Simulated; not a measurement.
# Y, a composed functional: a self-consistent calculation at fixed positions

Program: an electronic-structure code (development build), plane waves with its own PAW datasets. The system is an isolated atom, molecule or cluster in a periodic box.

## Input

Lengths are in Å, energies in eV and positions fractional. Keys for the starting density, mixing and convergence are left out.

```yaml
crystal:
  lattice:
    - [8.961626, 0.0, 0.0]
    - [0.0, 8.961626, 0.0]
    - [0.0, 0.0, 8.961626]
  atoms:
    - { symbol: "Y", position: [0.5, 0.5, 0.5], spin: 1.0 }
kpoints:
  mp_grid: { grid: [1, 1, 1], shift: [0.0, 0.0, 0.0] }
magnetization:
  spin_polarized: true
scf:
  occupations: { method: fermi_dirac }
hamiltonian:
  pseudopotentials: { kind: paw }
  xc: { exchange: r2scan, correlation: pbe }
basis:
  ecutwfc: 500
```

## Result

- Free energy: -3854.9787 eV per cell, -3854.9787 eV per atom (its zero depends on the PAW datasets)
- Energy extrapolated to zero smearing: -3854.9783 eV per cell
- Valence electrons: 11
- k-points at the start of the run: 1 (the crystal's symmetry wasn't imposed)
- Spin: collinear
- Total spin moment of the cell: about 1.0 μB

Electrons near each atom are the smooth valence density's integral over a sphere (radii in Å: Y 1.40). The spheres may overlap, only waves up to 11 Å⁻¹ are summed, and the values aren't ionic charges. The spin moments are the program's own, from other spheres that don't overlap.

| Atom | Electrons | Spin moment, μB |
|---|---|---|
| Y 1 | 8.75 | 1.00 |

Long-wave Fourier components of the smooth valence density, as its integral over the cell times exp(-iG·r), in electrons:

| h k l | d, Å | Re | Im |
|---|---|---|---|
| 0 0 1 | 8.962 | -9.74 | 0.00 |
| 0 1 0 | 8.962 | -9.73 | 0.00 |
| 1 0 0 | 8.962 | -9.74 | 0.00 |
| 0 1 1 | 6.337 | 8.76 | 0.00 |
| 0 1 -1 | 6.337 | 8.76 | 0.00 |
| 1 0 1 | 6.337 | 8.74 | 0.00 |
| 1 0 -1 | 6.337 | 8.74 | 0.00 |
| 1 1 0 | 6.337 | 8.76 | 0.00 |
| 1 -1 0 | 6.337 | 8.76 | 0.00 |
| 1 1 1 | 5.174 | -7.95 | 0.00 |
| 1 1 -1 | 5.174 | -7.95 | 0.00 |
| 1 -1 1 | 5.174 | -7.95 | 0.00 |
| 1 -1 -1 | 5.174 | -7.95 | 0.00 |
| 0 0 2 | 4.481 | 7.42 | 0.00 |

This state isn't known to be the ground state.
